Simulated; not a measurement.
# Mn4Ge2O8, PBE +U: a self-consistent calculation at fixed positions

Program: an electronic-structure code (development build), plane waves with its own PAW datasets. The cell matches entry 9000262 of the Crystallography Open Database, at 1.023 times its volume per atom.

## Input

Lengths are in Å, energies in eV and positions fractional. Keys for the starting density, mixing and convergence are left out.

```yaml
crystal:
  lattice:
    - [5.30179635, 0.0, 0.0]
    - [0.0, 9.34413899, 0.0]
    - [0.0, 0.0, 2.97634101]
  atoms:
    - { symbol: Mn, position: [0.0622, 0.3222, 0.5], spin: 4.5 }
    - { symbol: Mn, position: [0.9378, 0.6778, 0.5], spin: 4.5 }
    - { symbol: Mn, position: [0.5622, 0.1778, 0.5], spin: -4.5 }
    - { symbol: Mn, position: [0.4378, 0.8222, 0.5], spin: -4.5 }
    - { symbol: Ge, position: [0.0, 0.0, 0.0] }
    - { symbol: Ge, position: [0.5, 0.5, 0.0] }
    - { symbol: O, position: [0.2295, 0.0433, 0.5] }
    - { symbol: O, position: [0.7705, 0.9567, 0.5] }
    - { symbol: O, position: [0.7295, 0.4567, 0.5] }
    - { symbol: O, position: [0.2705, 0.5433, 0.5] }
    - { symbol: O, position: [0.3722, 0.3141, 0.0] }
    - { symbol: O, position: [0.6278, 0.6859, 0.0] }
    - { symbol: O, position: [0.8722, 0.1859, 0.0] }
    - { symbol: O, position: [0.1278, 0.8141, 0.0] }
kpoints:
  mp_grid: { grid: [4, 2, 6], shift: [0.5, 0.5, 0.5] }
magnetization:
  spin_polarized: true
scf:
  occupations: { method: fermi_dirac, width: 0.0204 }
hamiltonian:
  pseudopotentials: { kind: paw }
  xc: pbe
  hubbard:
    projectors: all-electron-ortho-atomic
    sites: [{ species: Mn, l: d, u_eff: 5.57 }]
basis:
  ecutwfc: 420
```

## Result

- Free energy: -28721.5488 eV per cell, -2051.5392 eV per atom (its zero depends on the PAW datasets)
- Energy extrapolated to zero smearing: -28721.5488 eV per cell
- Valence electrons: 136
- k-points at the start of the run: 12
- Spin: collinear
- Total spin moment of the cell: about 0.0 μB

Electrons near each atom are the smooth valence density's integral over a sphere (radii in Å: Mn 1.40, Ge 1.40, O 0.95). The spheres may overlap, only waves up to 11 Å⁻¹ are summed, and the values aren't ionic charges. The spin moments are the program's own, from other spheres that don't overlap.

| Atom | Electrons | Spin moment, μB |
|---|---|---|
| Mn 1 | 14.10 | 4.23 |
| Mn 2 | 14.10 | 4.23 |
| Mn 3 | 14.10 | -4.23 |
| Mn 4 | 14.10 | -4.23 |
| Ge 5 | 14.24 | 0.00 |
| Ge 6 | 14.24 | 0.00 |
| O 7 | 5.74 | -0.02 |
| O 8 | 5.74 | -0.02 |
| O 9 | 5.74 | 0.02 |
| O 10 | 5.74 | 0.02 |
| O 11 | 5.77 | 0.00 |
| O 12 | 5.77 | 0.00 |
| O 13 | 5.77 | 0.00 |
| O 14 | 5.77 | 0.00 |

Long-wave Fourier components of the smooth valence density, as the integral over the cell of the density times exp(-iG·r), in electrons:

| h k l | d, Å | Re | Im |
|---|---|---|---|
| 0 2 0 | 4.672 | -4.36 | 0.00 |
| 1 1 0 | 4.611 | 11.3 | 0.00 |
| 1 -1 0 | 4.611 | 11.3 | 0.00 |
| 1 2 0 | 3.505 | 13.6 | 0.00 |
| 1 -2 0 | 3.505 | -13.6 | 0.00 |
| 0 0 1 | 2.976 | -22.3 | 0.00 |
| 1 3 0 | 2.686 | 43.3 | 0.00 |
| 1 -3 0 | 2.686 | 43.3 | 0.00 |
| 2 0 0 | 2.651 | 28.2 | 0.00 |
| 2 1 0 | 2.550 | -9.92 | 0.00 |
| 2 -1 0 | 2.550 | 9.92 | 0.00 |
| 0 2 1 | 2.510 | 15.3 | 0.00 |
| 0 2 -1 | 2.510 | 15.3 | 0.00 |
| 1 1 1 | 2.501 | 34.4 | 0.00 |

This state isn't known to be the ground state.
